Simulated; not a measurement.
# CsCd4As3, r2SCAN: a self-consistent calculation at fixed positions

Program: an electronic-structure code (development build), plane waves with its own PAW datasets. The cell is strained, with displaced atoms. It was generated, and needn't be a real material.

## Input

Lengths are in Å, energies in eV and positions fractional. Keys for the starting density, mixing and convergence are left out.

```yaml
crystal:
  lattice:
    - [4.500889, 0.012891, 0.099385]
    - [0.012891, 4.643448, 0.052513]
    - [0.238291, 0.125907, 11.045413]
  atoms:
    - { symbol: Cs, position: [0.005589, 0.990376, 0.500278] }
    - { symbol: Cd, position: [0.996523, 0.476669, 0.162848] }
    - { symbol: Cd, position: [0.528345, 0.999278, 0.162601] }
    - { symbol: Cd, position: [0.992936, 0.499775, 0.828785] }
    - { symbol: Cd, position: [0.503411, 0.018797, 0.831934] }
    - { symbol: As, position: [0.493227, 0.477536, 0.315024] }
    - { symbol: As, position: [0.509437, 0.487018, 0.709465] }
    - { symbol: As, position: [0.975128, 0.010412, 0.992988] }
kpoints:
  mp_grid: { grid: [4, 4, 2], shift: [0.5, 0.0, 0.5] }
magnetization:
  spin_polarized: false
scf:
  occupations: { method: fermi_dirac }
  lower_state_search: "off"
hamiltonian:
  pseudopotentials: { kind: paw }
  xc: r2scan
basis:
  ecutwfc: 500
```

## Result

- Free energy: -53354.8934 eV per cell, -6669.3617 eV per atom (its zero depends on the PAW datasets)
- Energy extrapolated to zero smearing: -53354.8928 eV per cell
- Valence electrons: 134
- k-points at the start of the run: 16
- Spin: not polarised

Electrons near each atom are the smooth valence density's integral over a sphere (radii in Å: Cs 1.40, Cd 1.40, As 1.40). The spheres may overlap, only waves up to 11 Å⁻¹ are summed, and the values aren't ionic charges.

| Atom | Electrons |
|---|---|
| Cs 1 | 6.68 |
| Cd 2 | 18.64 |
| Cd 3 | 18.65 |
| Cd 4 | 18.75 |
| Cd 5 | 18.73 |
| As 6 | 13.95 |
| As 7 | 14.14 |
| As 8 | 14.06 |

Long-wave Fourier components of the smooth valence density, as its integral over the cell times exp(-iG·r), in electrons:

| h k l | d, Å | Re | Im |
|---|---|---|---|
| 0 0 1 | 11.035 | 35.7 | 2.19 |
| 0 0 2 | 5.518 | -35.8 | 2.84 |
| 0 1 0 | 4.643 | -7.10 | -7.63 |
| 1 0 0 | 4.498 | -7.16 | 6.31 |
| 0 1 1 | 4.314 | 14.5 | -2.86 |
| 0 1 -1 | 4.245 | 16.2 | -1.75 |
| 1 0 1 | 4.230 | 15.3 | 4.10 |
| 1 0 -1 | 4.103 | 14.1 | 4.38 |
| 0 0 3 | 3.679 | -34.6 | -6.73 |
| 0 1 2 | 3.592 | 33.6 | 1.69 |
| 1 0 2 | 3.563 | 34.1 | -2.76 |
| 0 1 -2 | 3.514 | 32.3 | 4.81 |
| 1 0 -2 | 3.414 | 28.6 | 1.66 |
| 1 1 0 | 3.238 | -20.8 | 4.62 |

This state isn't known to be the ground state.
